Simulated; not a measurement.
# PdHgCl6Cs2, r2SCAN +U: a self-consistent calculation at fixed positions

Program: an electronic-structure code (development build), plane waves with its own PAW datasets. The cell is a slab in vacuum. It was generated, and needn't be a real material.

## Input

Lengths are in Å, energies in eV and positions fractional. Keys for the starting density, mixing and convergence are left out.

```yaml
crystal:
  lattice:
    - [7.401796, 0.0, 0.0]
    - [3.651197, -6.454496, 0.0]
    - [0.0, 0.0, 18.582779]
  atoms:
    - { symbol: Pd, position: [0.895478, 0.85139, 0.132323] }
    - { symbol: Hg, position: [0.246328, 0.15424, 0.291086] }
    - { symbol: Cl, position: [0.101137, 0.452451, 0.222313] }
    - { symbol: Cl, position: [0.674739, 0.261358, 0.031271] }
    - { symbol: Cs, position: [0.547083, 0.528431, 0.217087] }
    - { symbol: Cs, position: [0.200366, 0.197279, 0.041914] }
    - { symbol: Cl, position: [0.021725, 0.01107, 0.203113] }
    - { symbol: Cl, position: [0.167183, 0.720279, 0.057585] }
    - { symbol: Cl, position: [0.743686, 0.719571, 0.055513] }
    - { symbol: Cl, position: [0.608808, 0.989262, 0.197509] }
kpoints:
  mp_grid: { grid: [3, 3, 1], shift: [0.5, 0.5, 0.0] }
magnetization:
  spin_polarized: false
scf:
  occupations: { method: cold, width: 0.0528 }
  lower_state_search: "off"
hamiltonian:
  pseudopotentials: { kind: paw }
  xc: r2scan
  hubbard:
    projectors: all-electron-ortho-atomic
    sites: [{ species: Pd, l: d, u_eff: 1.35 }]
basis:
  ecutwfc: 500
```

## Result

- Free energy: -38696.4459 eV per cell, -3869.6446 eV per atom (its zero depends on the PAW datasets)
- Energy extrapolated to zero smearing: -38696.4459 eV per cell
- Valence electrons: 98
- k-points at the start of the run: 5
- Spin: not polarised

Electrons near each atom are the smooth valence density's integral over a sphere (radii in Å: Pd 1.40, Hg 1.40, Cl 1.28, Cs 1.40). The spheres may overlap, only waves up to 11 Å⁻¹ are summed, and the values aren't ionic charges.

| Atom | Electrons |
|---|---|
| Pd 1 | 17.50 |
| Hg 2 | 18.52 |
| Cl 3 | 6.21 |
| Cl 4 | 6.07 |
| Cs 5 | 6.66 |
| Cs 6 | 6.67 |
| Cl 7 | 6.27 |
| Cl 8 | 6.25 |
| Cl 9 | 6.20 |
| Cl 10 | 6.30 |

Eigenvalues of the Hubbard occupation matrices (for one spin):

- Pd 1 4d: 0.59 0.85 0.98 0.99 0.99

Long-wave Fourier components of the smooth valence density, as its integral over the cell times exp(-iG·r), in electrons:

| h k l | d, Å | Re | Im |
|---|---|---|---|
| 0 0 1 | 18.583 | 42.4 | -68.9 |
| 0 0 2 | 9.291 | -19.0 | -35.9 |
| 0 1 0 | 6.455 | 18.8 | -2.79 |
| 1 0 0 | 6.442 | 15.0 | -6.53 |
| 1 1 0 | 6.400 | -14.4 | 7.97 |
| 0 0 3 | 6.194 | -1.37 | 2.05 |
| 0 1 1 | 6.097 | 0.84 | -4.39 |
| 0 1 -1 | 6.097 | 8.49 | 27.1 |
| 1 0 1 | 6.087 | 0.90 | 1.33 |
| 1 0 -1 | 6.087 | 18.8 | 22.5 |
| 1 1 1 | 6.051 | 6.34 | 28.2 |
| 1 1 -1 | 6.051 | -0.28 | 1.17 |
| 0 1 2 | 5.301 | 13.0 | 3.67 |
| 0 1 -2 | 5.301 | -29.3 | 15.9 |

This state isn't known to be the ground state.
